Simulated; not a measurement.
# Li2Co2O4, a composed functional: a self-consistent calculation at fixed positions

Program: an electronic-structure code (development build), plane waves with its own PAW datasets. The cell is strained, with displaced atoms. It was generated, and needn't be a real material.

## Input

Lengths are in Å, energies in eV and positions fractional. Keys for the starting density, mixing and convergence are left out.

```yaml
crystal:
  lattice:
    - [4.171354, 2.381248, 0.059138]
    - [-1.39052, 2.381367, 0.029953]
    - [0.024315, -1.515991, 4.689956]
  atoms:
    - { symbol: Li, position: [0.99552, 0.007228, 0.985319] }
    - { symbol: Li, position: [0.508395, 0.542487, 0.986537] }
    - { symbol: Co, position: [0.243216, 0.765453, 0.519173] }
    - { symbol: Co, position: [0.715197, 0.331096, 0.528064] }
    - { symbol: O, position: [0.109485, 0.369482, 0.705741] }
    - { symbol: O, position: [0.635782, 0.848285, 0.713773] }
    - { symbol: O, position: [0.382891, 0.153399, 0.263882] }
    - { symbol: O, position: [0.879359, 0.6445, 0.277054] }
kpoints:
  mp_grid: { grid: [4, 7, 4], shift: [0.0, 0.0, 0.5] }
magnetization:
  spin_polarized: false
scf:
  occupations: { method: gaussian, width: 0.0438 }
  lower_state_search: "off"
hamiltonian:
  pseudopotentials: { kind: paw }
  xc:
    exchange: { pbe: { weight: 1.0, kappa: 0.591, mu: 0.1398 } }
    correlation: { pbe: { weight: 1.0, beta: 0.0526 } }
basis:
  ecutwfc: 420
```

## Result

- Free energy: -12844.1641 eV per cell, -1605.5205 eV per atom (its zero depends on the PAW datasets)
- Energy extrapolated to zero smearing: -12844.1641 eV per cell
- Valence electrons: 64
- k-points at the start of the run: 56
- Spin: not polarised

Electrons near each atom are the smooth valence density's integral over a sphere (radii in Å: Li 1.40, Co 1.39, O 0.95). The spheres may overlap, only waves up to 11 Å⁻¹ are summed, and the values aren't ionic charges.

| Atom | Electrons |
|---|---|
| Li 1 | 3.64 |
| Li 2 | 3.66 |
| Co 3 | 18.10 |
| Co 4 | 18.93 |
| O 5 | 5.78 |
| O 6 | 5.97 |
| O 7 | 5.69 |
| O 8 | 5.65 |

Long-wave Fourier components of the smooth valence density, as its integral over the cell times exp(-iG·r), in electrons:

| h k l | d, Å | Re | Im |
|---|---|---|---|
| 1 0 0 | 4.753 | -2.01 | 0.55 |
| 0 0 1 | 4.713 | -28.5 | 4.40 |
| 1 0 -1 | 3.617 | 2.97 | 0.17 |
| 1 0 1 | 3.129 | 0.47 | 0.47 |
| 0 1 0 | 2.662 | -5.13 | 2.03 |
| 0 1 -1 | 2.631 | 5.19 | -0.22 |
| 2 0 0 | 2.377 | -16.7 | -5.55 |
| 1 -1 0 | 2.370 | -14.2 | -8.31 |
| 0 0 2 | 2.357 | 10.4 | -7.51 |
| 1 1 -1 | 2.336 | -17.9 | -0.31 |
| 1 1 0 | 2.277 | 9.98 | -3.69 |
| 1 -1 1 | 2.269 | 8.89 | 5.51 |
| 2 0 -1 | 2.257 | 8.33 | 9.07 |
| 1 0 -2 | 2.244 | -2.38 | -1.61 |

This state isn't known to be the ground state.
